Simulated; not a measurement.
# ZnF6Sn, PBE: a self-consistent calculation at fixed positions

Program: an electronic-structure code (development build), plane waves with its own PAW datasets. The cell is disordered. It was generated, and needn't be a real material.

## Input

Lengths are in Å, energies in eV and positions fractional. Keys for the starting density, mixing and convergence are left out.

```yaml
crystal:
  lattice:
    - [5.03164, 1.05985, -0.588844]
    - [-1.449167, 4.318048, 0.0454]
    - [-0.360664, -0.496065, 5.366091]
  atoms:
    - { symbol: Zn, position: [0.412218, 0.2203, 0.516719] }
    - { symbol: F, position: [0.30309, 0.001271, 0.948099] }
    - { symbol: F, position: [0.218288, 0.725993, 0.235697] }
    - { symbol: F, position: [0.957546, 0.611323, 0.476346] }
    - { symbol: F, position: [0.442639, 0.499298, 0.025303] }
    - { symbol: F, position: [0.987671, 0.651493, 0.867256] }
    - { symbol: F, position: [0.541912, 0.749316, 0.735244] }
    - { symbol: Sn, position: [0.849324, 0.14942, 0.102692] }
kpoints:
  mp_grid: { grid: [4, 4, 4], shift: [0.0, 0.0, 0.5] }
magnetization:
  spin_polarized: false
scf:
  occupations: { method: fermi_dirac, width: 0.0153 }
  lower_state_search: "off"
hamiltonian:
  pseudopotentials: { kind: paw }
  xc: pbe
basis:
  ecutwfc: 420
```

## Result

- Free energy: -14180.7477 eV per cell, -1772.5935 eV per atom (its zero depends on the PAW datasets)
- Energy extrapolated to zero smearing: -14180.7447 eV per cell
- Valence electrons: 68
- k-points at the start of the run: 32
- Spin: not polarised

Electrons near each atom are the smooth valence density's integral over a sphere (radii in Å: Zn 1.40, F 0.96, Sn 1.40). The spheres may overlap, only waves up to 11 Å⁻¹ are summed, and the values aren't ionic charges.

| Atom | Electrons |
|---|---|
| Zn 1 | 10.40 |
| F 2 | 6.52 |
| F 3 | 6.47 |
| F 4 | 6.48 |
| F 5 | 6.49 |
| F 6 | 6.47 |
| F 7 | 6.52 |
| Sn 8 | 11.68 |

Long-wave Fourier components of the smooth valence density, as the integral over the cell of the density times exp(-iG·r), in electrons:

| h k l | d, Å | Re | Im |
|---|---|---|---|
| 0 0 1 | 5.278 | 9.22 | -0.64 |
| 1 0 0 | 5.031 | -2.74 | -7.28 |
| 0 1 0 | 4.509 | -1.59 | 3.83 |
| 1 0 -1 | 4.084 | 4.67 | 9.20 |
| 1 -1 0 | 3.599 | -6.58 | -7.76 |
| 0 1 -1 | 3.574 | 11.1 | 3.35 |
| 1 0 1 | 3.318 | 2.41 | -5.56 |
| 0 1 1 | 3.299 | -2.08 | 1.01 |
| 1 1 0 | 3.160 | 1.03 | 6.09 |
| 1 -1 -1 | 3.094 | -5.65 | 6.04 |
| 1 1 -1 | 2.964 | 12.6 | 7.35 |
| 1 -1 1 | 2.866 | 3.59 | 16.6 |
| 0 0 2 | 2.639 | 12.7 | -2.43 |
| 1 0 -2 | 2.563 | -8.69 | -7.85 |

This state isn't known to be the ground state.
